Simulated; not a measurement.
# Ba4Ti4O12, LDA: a self-consistent calculation at fixed positions

Program: an electronic-structure code (development build), plane waves with its own PAW datasets. The cell is disordered. It was generated, and needn't be a real material.

## Input

Lengths are in Å, energies in eV and positions fractional. Keys for the starting density, mixing and convergence are left out.

```yaml
crystal:
  lattice:
    - [5.664235, -0.823265, -0.068638]
    - [1.091175, 6.548065, -0.298873]
    - [-0.32674, -0.257779, 7.430578]
  atoms:
    - { symbol: Ba, position: [0.719967, 0.080824, 0.620738], spin: 0.0 }
    - { symbol: Ba, position: [0.068448, 0.789991, 0.883221], spin: 0.0 }
    - { symbol: Ba, position: [0.61646, 0.478689, 0.918365], spin: 0.0 }
    - { symbol: Ba, position: [0.205785, 0.988411, 0.391601], spin: 0.0 }
    - { symbol: Ti, position: [0.135281, 0.339614, 0.766196], spin: -1.0 }
    - { symbol: Ti, position: [0.565743, 0.94033, 0.977246], spin: -1.0 }
    - { symbol: Ti, position: [0.317596, 0.368421, 0.217811], spin: -1.0 }
    - { symbol: Ti, position: [0.818145, 0.688904, 0.274504], spin: 1.0 }
    - { symbol: O, position: [0.970563, 0.158984, 0.952607], spin: 0.0 }
    - { symbol: O, position: [0.179697, 0.380506, 0.484131], spin: 0.0 }
    - { symbol: O, position: [0.816154, 0.13875, 0.126421], spin: 0.0 }
    - { symbol: O, position: [0.58287, 0.740469, 0.496234], spin: 0.0 }
    - { symbol: O, position: [0.847077, 0.4256, 0.547239], spin: 0.0 }
    - { symbol: O, position: [0.866313, 0.36444, 0.215008], spin: 0.0 }
    - { symbol: O, position: [0.364591, 0.755516, 0.140437], spin: 0.0 }
    - { symbol: O, position: [0.239658, 0.08639, 0.065135], spin: 0.0 }
    - { symbol: O, position: [0.014294, 0.493123, 0.075395], spin: 0.0 }
    - { symbol: O, position: [0.41558, 0.660771, 0.331427], spin: 0.0 }
    - { symbol: O, position: [0.705449, 0.717022, 0.690344], spin: 0.0 }
    - { symbol: O, position: [0.432869, 0.370967, 0.596343], spin: 0.0 }
kpoints:
  mp_grid: { grid: [3, 3, 3], shift: [0.0, 0.5, 0.5] }
magnetization:
  spin_polarized: true
scf:
  occupations: { method: gaussian, width: 0.2549 }
hamiltonian:
  pseudopotentials: { kind: paw }
  xc: lda
basis:
  ecutwfc: 420
```

## Result

- Free energy: -39562.8239 eV per cell, -1978.1412 eV per atom (its zero depends on the PAW datasets)
- Energy extrapolated to zero smearing: -39562.5711 eV per cell
- Valence electrons: 160
- k-points at the start of the run: 14
- Spin: collinear
- Total spin moment of the cell: about -0.6 μB

Electrons near each atom are the smooth valence density's integral over a sphere (radii in Å: Ba 1.40, Ti 1.40, O 0.95). The spheres may overlap, only waves up to 11 Å⁻¹ are summed, and the values aren't ionic charges. The spin moments are the program's own, from other spheres that don't overlap.

| Atom | Electrons | Spin moment, μB |
|---|---|---|
| Ba 1 | 7.62 | 0.00 |
| Ba 2 | 7.62 | -0.01 |
| Ba 3 | 7.61 | -0.02 |
| Ba 4 | 7.55 | 0.02 |
| Ti 5 | 10.92 | -0.45 |
| Ti 6 | 10.93 | -0.15 |
| Ti 7 | 10.90 | -0.57 |
| Ti 8 | 10.83 | 0.72 |
| O 9 | 5.60 | 0.02 |
| O 10 | 5.51 | 0.01 |
| O 11 | 5.52 | -0.02 |
| O 12 | 5.62 | -0.02 |
| O 13 | 5.42 | 0.03 |
| O 14 | 5.53 | 0.01 |
| O 15 | 5.61 | -0.01 |
| O 16 | 5.59 | 0.03 |
| O 17 | 5.61 | 0.02 |
| O 18 | 5.64 | -0.01 |
| O 19 | 5.58 | 0.01 |
| O 20 | 5.53 | 0.00 |

Long-wave Fourier components of the smooth valence density, as its integral over the cell times exp(-iG·r), in electrons:

| h k l | d, Å | Re | Im |
|---|---|---|---|
| 0 0 1 | 7.406 | 11.4 | -11.6 |
| 0 1 0 | 6.619 | -13.4 | -5.15 |
| 1 0 0 | 5.716 | 2.26 | 1.11 |
| 0 1 -1 | 5.159 | 4.28 | -6.09 |
| 0 1 1 | 4.739 | 19.5 | 2.49 |
| 1 0 -1 | 4.636 | 14.1 | -3.61 |
| 1 0 1 | 4.422 | -0.84 | -0.03 |
| 1 1 0 | 4.363 | -19.6 | -14.3 |
| 1 -1 0 | 4.290 | 9.53 | 19.5 |
| 1 1 -1 | 3.923 | 8.91 | 1.20 |
| 1 -1 1 | 3.743 | -15.5 | 3.86 |
| 0 0 2 | 3.703 | 2.68 | -10.0 |
| 1 -1 -1 | 3.683 | -8.04 | -1.43 |
| 1 1 1 | 3.614 | -3.04 | -4.77 |

This state isn't known to be the ground state.
